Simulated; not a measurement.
# Ca8As8, a composed functional: a self-consistent calculation at fixed positions

Program: an electronic-structure code (development build), plane waves with its own PAW datasets. The cell is a known structure type with other elements put in, at an estimated volume. It was generated, and needn't be a real material.

## Input

Lengths are in Å, energies in eV and positions fractional. Keys for the starting density, mixing and convergence are left out.

```yaml
crystal:
  lattice:
    - [6.541059, 0.0, 0.0]
    - [0.0, 5.919715, 0.0]
    - [0.978176, 0.0, 10.731878]
  atoms:
    - { symbol: Ca, position: [0.906, 0.402, 0.329] }
    - { symbol: Ca, position: [0.594, 0.902, 0.171] }
    - { symbol: Ca, position: [0.094, 0.598, 0.671] }
    - { symbol: Ca, position: [0.406, 0.098, 0.829] }
    - { symbol: Ca, position: [0.187, 0.669, 0.045] }
    - { symbol: Ca, position: [0.313, 0.169, 0.455] }
    - { symbol: Ca, position: [0.813, 0.331, 0.955] }
    - { symbol: Ca, position: [0.687, 0.831, 0.545] }
    - { symbol: As, position: [0.005, 0.9143, 0.2992] }
    - { symbol: As, position: [0.495, 0.4143, 0.2008] }
    - { symbol: As, position: [0.995, 0.0857, 0.7008] }
    - { symbol: As, position: [0.505, 0.5857, 0.7992] }
    - { symbol: As, position: [0.188, 0.1626, 0.1011] }
    - { symbol: As, position: [0.312, 0.6626, 0.3989] }
    - { symbol: As, position: [0.812, 0.8374, 0.8989] }
    - { symbol: As, position: [0.688, 0.3374, 0.6011] }
kpoints:
  mp_grid: { grid: [3, 3, 2], shift: [0.0, 0.0, 0.5] }
magnetization:
  spin_polarized: false
scf:
  occupations: { method: fermi_dirac }
  lower_state_search: "off"
hamiltonian:
  pseudopotentials: { kind: paw }
  xc:
    exchange: { pbe: { weight: 1.0, kappa: 1.103, mu: 0.2235 } }
    correlation: pbe
basis:
  ecutwfc: 420
```

## Result

- Free energy: -53464.9278 eV per cell, -3341.5580 eV per atom (its zero depends on the PAW datasets)
- Energy extrapolated to zero smearing: -53464.7623 eV per cell
- Valence electrons: 200
- k-points at the start of the run: 6
- Spin: not polarised

Electrons near each atom are the smooth valence density's integral over a sphere (radii in Å: Ca 1.40, As 1.40). The spheres may overlap, only waves up to 11 Å⁻¹ are summed, and the values aren't ionic charges.

| Atom | Electrons |
|---|---|
| Ca 1 | 8.43 |
| Ca 2 | 8.43 |
| Ca 3 | 8.43 |
| Ca 4 | 8.43 |
| Ca 5 | 8.45 |
| Ca 6 | 8.45 |
| Ca 7 | 8.45 |
| Ca 8 | 8.45 |
| As 9 | 13.99 |
| As 10 | 13.99 |
| As 11 | 13.99 |
| As 12 | 13.99 |
| As 13 | 13.96 |
| As 14 | 13.96 |
| As 15 | 13.96 |
| As 16 | 13.96 |

Long-wave Fourier components of the smooth valence density, as the integral over the cell of the density times exp(-iG·r), in electrons:

| h k l | d, Å | Re | Im |
|---|---|---|---|
| 1 0 1 | 5.807 | -23.9 | 0.00 |
| 0 0 2 | 5.366 | -17.6 | 0.00 |
| 1 0 -1 | 5.357 | 22.0 | 0.00 |
| 0 1 1 | 5.183 | 5.73 | 0.00 |
| 0 1 -1 | 5.183 | 5.73 | 0.00 |
| 1 1 0 | 4.381 | 27.0 | 0.00 |
| 1 -1 0 | 4.381 | 27.0 | 0.00 |
| 1 1 1 | 4.146 | -8.32 | 0.00 |
| 1 -1 1 | 4.146 | 8.32 | 0.00 |
| 0 1 2 | 3.976 | -26.3 | 0.00 |
| 0 1 -2 | 3.976 | 26.3 | 0.00 |
| 1 1 -1 | 3.972 | -18.3 | 0.00 |
| 1 -1 -1 | 3.972 | 18.3 | 0.00 |
| 1 1 2 | 3.500 | -27.0 | 0.00 |

This state isn't known to be the ground state.
